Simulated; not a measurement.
# Ti6Rh10, r2SCAN: a self-consistent calculation at fixed positions

Program: an electronic-structure code (development build), plane waves with its own PAW datasets. The cell is strained, with displaced atoms. It was generated, and needn't be a real material.

## Input

Lengths are in Å, energies in eV and positions fractional. Keys for the starting density, mixing and convergence are left out.

```yaml
crystal:
  lattice:
    - [5.443694, -0.027192, -0.015589]
    - [-0.052862, 10.442917, 0.044303]
    - [-0.011867, 0.017347, 4.161707]
  atoms:
    - { symbol: Ti, position: [0.004706, 0.99769, 0.989519] }
    - { symbol: Ti, position: [0.507436, 0.501925, 0.001153] }
    - { symbol: Rh, position: [0.994243, 0.500515, 0.996131] }
    - { symbol: Rh, position: [0.495319, 0.995547, 0.011931] }
    - { symbol: Ti, position: [0.347023, 0.129904, 0.502884] }
    - { symbol: Ti, position: [0.626818, 0.873396, 0.48913] }
    - { symbol: Ti, position: [0.851787, 0.376026, 0.506681] }
    - { symbol: Ti, position: [0.141079, 0.639092, 0.511429] }
    - { symbol: Rh, position: [0.106264, 0.236126, 0.996357] }
    - { symbol: Rh, position: [0.900456, 0.771924, 0.990057] }
    - { symbol: Rh, position: [0.618347, 0.273426, 0.005794] }
    - { symbol: Rh, position: [0.399524, 0.738043, 0.989346] }
    - { symbol: Rh, position: [0.320999, 0.387491, 0.532465] }
    - { symbol: Rh, position: [0.688284, 0.60302, 0.493346] }
    - { symbol: Rh, position: [0.810819, 0.108839, 0.49745] }
    - { symbol: Rh, position: [0.191419, 0.888596, 0.480671] }
kpoints:
  mp_grid: { grid: [4, 2, 4], shift: [0.5, 0.5, 0.0] }
magnetization:
  spin_polarized: false
scf:
  occupations: { method: gaussian, width: 0.1633 }
  lower_state_search: "off"
hamiltonian:
  pseudopotentials: { kind: paw }
  xc: r2scan
basis:
  ecutwfc: 500
```

## Result

- Free energy: -79191.3662 eV per cell, -4949.4604 eV per atom (its zero depends on the PAW datasets)
- Energy extrapolated to zero smearing: -79191.3068 eV per cell
- Valence electrons: 242
- k-points at the start of the run: 16
- Spin: not polarised

Electrons near each atom are the smooth valence density's integral over a sphere (radii in Å: Ti 1.40, Rh 1.40). The spheres may overlap, only waves up to 11 Å⁻¹ are summed, and the values aren't ionic charges.

| Atom | Electrons |
|---|---|
| Ti 1 | 11.23 |
| Ti 2 | 11.26 |
| Rh 3 | 16.44 |
| Rh 4 | 16.48 |
| Ti 5 | 11.01 |
| Ti 6 | 11.15 |
| Ti 7 | 11.11 |
| Ti 8 | 11.02 |
| Rh 9 | 16.35 |
| Rh 10 | 16.38 |
| Rh 11 | 16.37 |
| Rh 12 | 16.39 |
| Rh 13 | 16.43 |
| Rh 14 | 16.49 |
| Rh 15 | 16.41 |
| Rh 16 | 16.55 |

Long-wave Fourier components of the smooth valence density, as its integral over the cell times exp(-iG·r), in electrons:

| h k l | d, Å | Re | Im |
|---|---|---|---|
| 0 1 0 | 10.442 | 0.10 | 0.86 |
| 1 0 0 | 5.443 | -0.78 | 0.55 |
| 0 2 0 | 5.221 | 1.57 | 4.86 |
| 1 -1 0 | 4.847 | -5.58 | -3.44 |
| 1 1 0 | 4.807 | -1.65 | -4.61 |
| 0 0 1 | 4.162 | 8.89 | 2.29 |
| 0 1 1 | 3.877 | 1.18 | -3.82 |
| 0 1 -1 | 3.855 | -1.59 | 4.90 |
| 1 -2 0 | 3.787 | -13.8 | 6.06 |
| 1 2 0 | 3.749 | 10.6 | 0.67 |
| 0 3 0 | 3.481 | -0.63 | 0.73 |
| 1 0 -1 | 3.315 | -0.77 | -0.73 |
| 1 0 1 | 3.297 | 4.35 | 2.58 |
| 0 2 1 | 3.268 | -14.1 | 1.57 |

This state isn't known to be the ground state.
